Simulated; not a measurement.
# K3VO8C, PBE: a self-consistent calculation at fixed positions

Program: an electronic-structure code (development build), plane waves with its own PAW datasets. The cell is a slab in vacuum. It was generated, and needn't be a real material.

## Input

Lengths are in Å, energies in eV and positions fractional. Keys for the starting density, mixing and convergence are left out.

```yaml
crystal:
  lattice:
    - [6.57077, 0.0, 0.0]
    - [-0.442297, 6.81839, 0.0]
    - [0.0, 0.0, 20.36059243]
  atoms:
    - { symbol: K, position: [0.981101, 0.541248, 0.42354383] }
    - { symbol: K, position: [0.538907, 0.98288, 0.42082236] }
    - { symbol: K, position: [0.401932, 0.442972, 0.55437475] }
    - { symbol: V, position: [0.849171, 0.874401, 0.58252688] }
    - { symbol: O, position: [0.517648, 0.523355, 0.41747312] }
    - { symbol: O, position: [0.580566, 0.865374, 0.55792086] }
    - { symbol: O, position: [0.823478, 0.602344, 0.56121175] }
    - { symbol: O, position: [0.054707, 0.070721, 0.56248848] }
    - { symbol: O, position: [0.179361, 0.197491, 0.46633825] }
    - { symbol: O, position: [0.92929, 0.953453, 0.47410058] }
    - { symbol: O, position: [0.653265, 0.061132, 0.55895519] }
    - { symbol: O, position: [0.030759, 0.694242, 0.5590206] }
    - { symbol: C, position: [0.045221, 0.072433, 0.49550677] }
kpoints:
  mp_grid: { grid: [3, 3, 1], shift: [0.0, 0.0, 0.0] }
magnetization:
  spin_polarized: true
scf:
  occupations: { method: fermi_dirac, width: 0.0124 }
hamiltonian:
  pseudopotentials: { kind: paw }
  xc: pbe
efield:
  axis: 3
  dipole_correction: true
  amplitude: -0.201
basis:
  ecutwfc: 420
```

## Result

- Free energy: -12310.4122 eV per cell, -946.9548 eV per atom (its zero depends on the PAW datasets)
- Energy extrapolated to zero smearing: -12310.4122 eV per cell
- Valence electrons: 92
- k-points at the start of the run: 5
- Spin: collinear
- Total spin moment of the cell: about 2.0 μB

Electrons near each atom are the smooth valence density's integral over a sphere (radii in Å: K 1.40, V 1.40, O 0.95, C 1.06). The spheres may overlap, only waves up to 11 Å⁻¹ are summed, and the values aren't ionic charges. The spin moments are the program's own, from other spheres that don't overlap.

| Atom | Electrons | Spin moment, μB |
|---|---|---|
| K 1 | 7.78 | 0.00 |
| K 2 | 7.78 | 0.00 |
| K 3 | 7.79 | 0.00 |
| V 4 | 13.54 | 0.64 |
| O 5 | 5.29 | 0.95 |
| O 6 | 5.78 | -0.03 |
| O 7 | 5.66 | -0.02 |
| O 8 | 5.90 | -0.01 |
| O 9 | 5.85 | 0.01 |
| O 10 | 6.15 | 0.04 |
| O 11 | 5.75 | -0.03 |
| O 12 | 5.68 | -0.03 |
| C 13 | 6.14 | 0.00 |

Long-wave Fourier components of the smooth valence density, as its integral over the cell times exp(-iG·r), in electrons:

| h k l | d, Å | Re | Im |
|---|---|---|---|
| 0 0 1 | 20.361 | -83.7 | 6.81 |
| 0 0 2 | 10.180 | 61.5 | -12.5 |
| 0 1 0 | 6.818 | 13.4 | 12.1 |
| 0 0 3 | 6.787 | -31.3 | 16.3 |
| 1 0 0 | 6.557 | 10.9 | 14.0 |
| 0 1 1 | 6.465 | -18.0 | -4.46 |
| 0 1 -1 | 6.465 | -7.40 | -16.0 |
| 1 0 1 | 6.241 | -16.2 | -7.13 |
| 1 0 -1 | 6.241 | -4.94 | -16.8 |
| 0 1 2 | 5.665 | 20.3 | -4.34 |
| 0 1 -2 | 5.665 | 1.40 | 14.7 |
| 1 0 2 | 5.513 | 19.6 | -1.19 |
| 1 0 -2 | 5.513 | -0.26 | 14.2 |
| 0 0 4 | 5.090 | 1.12 | -17.5 |

This state isn't known to be the ground state.
